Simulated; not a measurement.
# Cs2Y2Cd2Se6, r2SCAN: a self-consistent calculation at fixed positions

Program: an electronic-structure code (development build), plane waves with its own PAW datasets. The cell is a known structure type with other elements put in, at an estimated volume, with no exact symmetry. It was generated, and needn't be a real material.

## Input

Lengths are in Å, energies in eV and positions fractional. Keys for the starting density, mixing and convergence are left out.

```yaml
crystal:
  lattice:
    - [4.05078076, -0.02636945, 0.01358986]
    - [2.07459768, -7.66787468, 0.00795056]
    - [-0.03547415, 0.00161659, -10.6145229]
  atoms:
    - { symbol: Cs, position: [0.769598, 0.525683, 0.767606] }
    - { symbol: Cs, position: [0.241, 0.47792, 0.258763] }
    - { symbol: "Y", position: [0.967342, 0.982232, 0.99529] }
    - { symbol: "Y", position: [0.015915, 0.989718, 0.473718] }
    - { symbol: Cd, position: [0.524673, 0.088983, 0.769451] }
    - { symbol: Cd, position: [0.53832, 0.882083, 0.241789] }
    - { symbol: Se, position: [0.422579, 0.236831, 0.952243] }
    - { symbol: Se, position: [0.562717, 0.765529, 0.454533] }
    - { symbol: Se, position: [0.657595, 0.727554, 0.059963] }
    - { symbol: Se, position: [0.355458, 0.238232, 0.552662] }
    - { symbol: Se, position: [0.027338, 0.860771, 0.752896] }
    - { symbol: Se, position: [0.954639, 0.118496, 0.23643] }
kpoints:
  mp_grid: { grid: [5, 3, 2], shift: [0.0, 0.0, 0.0] }
magnetization:
  spin_polarized: false
scf:
  occupations: { method: fermi_dirac }
  lower_state_search: "off"
hamiltonian:
  pseudopotentials: { kind: paw }
  xc: r2scan
basis:
  ecutwfc: 500
```

## Result

- Free energy: -68512.0475 eV per cell, -5709.3373 eV per atom (its zero depends on the PAW datasets)
- Energy extrapolated to zero smearing: -68512.0475 eV per cell
- Valence electrons: 176
- k-points at the start of the run: 16
- Spin: not polarised

Electrons near each atom are the smooth valence density's integral over a sphere (radii in Å: Cs 1.40, Y 1.40, Cd 1.40, Se 1.40). The spheres may overlap, only waves up to 11 Å⁻¹ are summed, and the values aren't ionic charges.

| Atom | Electrons |
|---|---|
| Cs 1 | 6.72 |
| Cs 2 | 6.71 |
| Y 3 | 8.96 |
| Y 4 | 8.98 |
| Cd 5 | 19.17 |
| Cd 6 | 19.13 |
| Se 7 | 15.37 |
| Se 8 | 15.34 |
| Se 9 | 15.34 |
| Se 10 | 15.13 |
| Se 11 | 15.30 |
| Se 12 | 15.24 |

Long-wave Fourier components of the smooth valence density, as its integral over the cell times exp(-iG·r), in electrons:

| h k l | d, Å | Re | Im |
|---|---|---|---|
| 0 0 1 | 10.614 | 5.17 | -1.87 |
| 0 1 0 | 7.654 | 56.1 | 5.67 |
| 0 1 -1 | 6.209 | -16.8 | -1.60 |
| 0 1 1 | 6.208 | 17.2 | -0.67 |
| 0 0 2 | 5.307 | -12.9 | 2.95 |
| 0 1 -2 | 4.362 | -20.0 | -7.35 |
| 0 1 2 | 4.361 | -15.7 | 0.47 |
| 1 1 0 | 3.928 | -26.3 | 5.46 |
| 1 0 0 | 3.903 | -29.3 | 7.72 |
| 0 2 0 | 3.827 | -20.8 | -1.50 |
| 1 1 -1 | 3.692 | 32.9 | 9.64 |
| 1 1 1 | 3.676 | -34.7 | 7.26 |
| 1 0 -1 | 3.671 | -8.21 | 12.5 |
| 1 0 1 | 3.656 | 8.43 | 11.8 |

This state isn't known to be the ground state.
